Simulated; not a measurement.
# Hg8Pr4Li4, PBE: a self-consistent calculation at fixed positions

Program: an electronic-structure code (development build), plane waves with its own PAW datasets. The cell is a known structure type with other elements put in, then strained and with its atoms displaced. It was generated, and needn't be a real material.

## Input

Lengths are in Å, energies in eV and positions fractional. Keys for the starting density, mixing and convergence are left out.

```yaml
crystal:
  lattice:
    - [8.175459, 0.011134, 0.017293]
    - [0.005638, 4.158784, 0.005151]
    - [0.023681, 0.01393, 11.31655]
  atoms:
    - { symbol: Hg, position: [0.231076, 0.261342, 0.076574] }
    - { symbol: Hg, position: [0.291807, 0.749095, 0.5746] }
    - { symbol: Hg, position: [0.705954, 0.202912, 0.443253] }
    - { symbol: Hg, position: [0.800919, 0.719011, 0.924917] }
    - { symbol: Hg, position: [0.174213, 0.244394, 0.666809] }
    - { symbol: Hg, position: [0.364006, 0.784468, 0.177392] }
    - { symbol: Hg, position: [0.65977, 0.225418, 0.816296] }
    - { symbol: Hg, position: [0.85518, 0.730181, 0.326088] }
    - { symbol: Pr, position: [0.177068, 0.264351, 0.367089] }
    - { symbol: Pr, position: [0.34941, 0.745268, 0.8645] }
    - { symbol: Pr, position: [0.643619, 0.231849, 0.160595] }
    - { symbol: Pr, position: [0.854048, 0.704553, 0.642794] }
    - { symbol: Li, position: [0.48901, 0.255157, 0.603675] }
    - { symbol: Li, position: [0.999712, 0.723366, 0.098566] }
    - { symbol: Li, position: [0.004946, 0.211628, 0.911617] }
    - { symbol: Li, position: [0.534404, 0.746373, 0.38493] }
kpoints:
  mp_grid: { grid: [3, 4, 2], shift: [0.0, 0.0, 0.0] }
magnetization:
  spin_polarized: false
scf:
  occupations: { method: fermi_dirac }
  lower_state_search: "off"
hamiltonian:
  pseudopotentials: { kind: paw }
  xc: pbe
basis:
  ecutwfc: 420
```

## Result

- Free energy: -139064.8071 eV per cell, -8691.5504 eV per atom (its zero depends on the PAW datasets)
- Energy extrapolated to zero smearing: -139063.6705 eV per cell
- Valence electrons: 224
- k-points at the start of the run: 14
- Spin: not polarised

Electrons near each atom are the smooth valence density's integral over a sphere (radii in Å: Hg 1.40, Pr 1.40, Li 1.40). The spheres may overlap, only waves up to 11 Å⁻¹ are summed, and the values aren't ionic charges.

| Atom | Electrons |
|---|---|
| Hg 1 | 18.81 |
| Hg 2 | 18.89 |
| Hg 3 | 18.76 |
| Hg 4 | 18.75 |
| Hg 5 | 18.87 |
| Hg 6 | 18.85 |
| Hg 7 | 18.74 |
| Hg 8 | 18.72 |
| Pr 9 | 10.34 |
| Pr 10 | 10.33 |
| Pr 11 | 10.37 |
| Pr 12 | 10.35 |
| Li 13 | 2.94 |
| Li 14 | 2.77 |
| Li 15 | 2.78 |
| Li 16 | 2.94 |

Long-wave Fourier components of the smooth valence density, as its integral over the cell times exp(-iG·r), in electrons:

| h k l | d, Å | Re | Im |
|---|---|---|---|
| 0 0 1 | 11.316 | -4.12 | 0.76 |
| 1 0 0 | 8.175 | -5.82 | -2.21 |
| 1 0 1 | 6.640 | -10.3 | 2.56 |
| 1 0 -1 | 6.614 | -7.61 | -2.94 |
| 0 0 2 | 5.658 | -3.35 | -3.50 |
| 1 0 2 | 4.662 | -60.5 | 2.72 |
| 1 0 -2 | 4.644 | 67.5 | -7.44 |
| 0 1 0 | 4.159 | 2.40 | -0.08 |
| 2 0 0 | 4.088 | -77.1 | 9.21 |
| 0 1 1 | 3.907 | 7.03 | -0.08 |
| 0 1 -1 | 3.900 | -11.6 | 5.22 |
| 2 0 1 | 3.850 | 19.5 | -0.32 |
| 2 0 -1 | 3.839 | -10.2 | 13.4 |
| 0 0 3 | 3.772 | -4.11 | 4.20 |

This state isn't known to be the ground state.
